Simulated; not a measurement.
# Ta2V4, PBE: a self-consistent calculation at fixed positions

Program: an electronic-structure code (development build), plane waves with its own PAW datasets. The cell matches entry 1527465 of the Crystallography Open Database, at 1.049 times its volume per atom.

## Input

Lengths are in Å, energies in eV and positions fractional. Keys for the starting density, mixing and convergence are left out.

```yaml
crystal:
  lattice:
    - [0.0, 3.637439, 3.637439]
    - [3.637439, 0.0, 3.637439]
    - [3.637439, 3.637439, 0.0]
  atoms:
    - { symbol: Ta, position: [0.0, 0.0, 0.0] }
    - { symbol: Ta, position: [0.25, 0.25, 0.25] }
    - { symbol: V, position: [0.625, 0.625, 0.625] }
    - { symbol: V, position: [0.125, 0.625, 0.625] }
    - { symbol: V, position: [0.625, 0.625, 0.125] }
    - { symbol: V, position: [0.625, 0.125, 0.625] }
kpoints:
  mp_grid: { grid: [4, 4, 4], shift: [0.0, 0.0, 0.0] }
magnetization:
  spin_polarized: false
scf:
  occupations: { method: fermi_dirac }
  lower_state_search: "off"
hamiltonian:
  pseudopotentials: { kind: paw }
  xc: pbe
basis:
  ecutwfc: 420
```

## Result

- Free energy: -31514.7574 eV per cell, -5252.4596 eV per atom (its zero depends on the PAW datasets)
- Energy extrapolated to zero smearing: -31514.6167 eV per cell
- Valence electrons: 78
- k-points at the start of the run: 8
- Spin: not polarised

Electrons near each atom are the smooth valence density's integral over a sphere (radii in Å: Ta 1.40, V 1.40). The spheres may overlap, only waves up to 11 Å⁻¹ are summed, and the values aren't ionic charges.

| Atom | Electrons |
|---|---|
| Ta 1 | 11.02 |
| Ta 2 | 11.02 |
| V 3 | 12.46 |
| V 4 | 12.46 |
| V 5 | 12.46 |
| V 6 | 12.46 |

Long-wave Fourier components of the smooth valence density, as its integral over the cell times exp(-iG·r), in electrons:

| h k l | d, Å | Re | Im |
|---|---|---|---|
| 0 1 0 | 4.200 | -5.44 | 5.44 |
| 1 0 0 | 4.200 | -5.44 | 5.44 |
| 1 1 1 | 4.200 | -5.44 | -5.44 |
| 0 0 1 | 4.200 | -5.44 | 5.44 |
| 1 2 1 | 2.572 | 10.6 | 0.00 |
| 1 -1 0 | 2.572 | 10.6 | 0.00 |
| 2 1 1 | 2.572 | 10.6 | 0.00 |
| 0 1 -1 | 2.572 | 10.6 | 0.00 |
| 1 0 -1 | 2.572 | 10.6 | 0.00 |
| 1 1 2 | 2.572 | 10.6 | 0.00 |
| 1 2 0 | 2.193 | 12.9 | 12.9 |
| 2 1 0 | 2.193 | 12.9 | 12.9 |
| 0 2 1 | 2.193 | 12.9 | 12.9 |
| 2 0 1 | 2.193 | 12.9 | 12.9 |

This state isn't known to be the ground state.
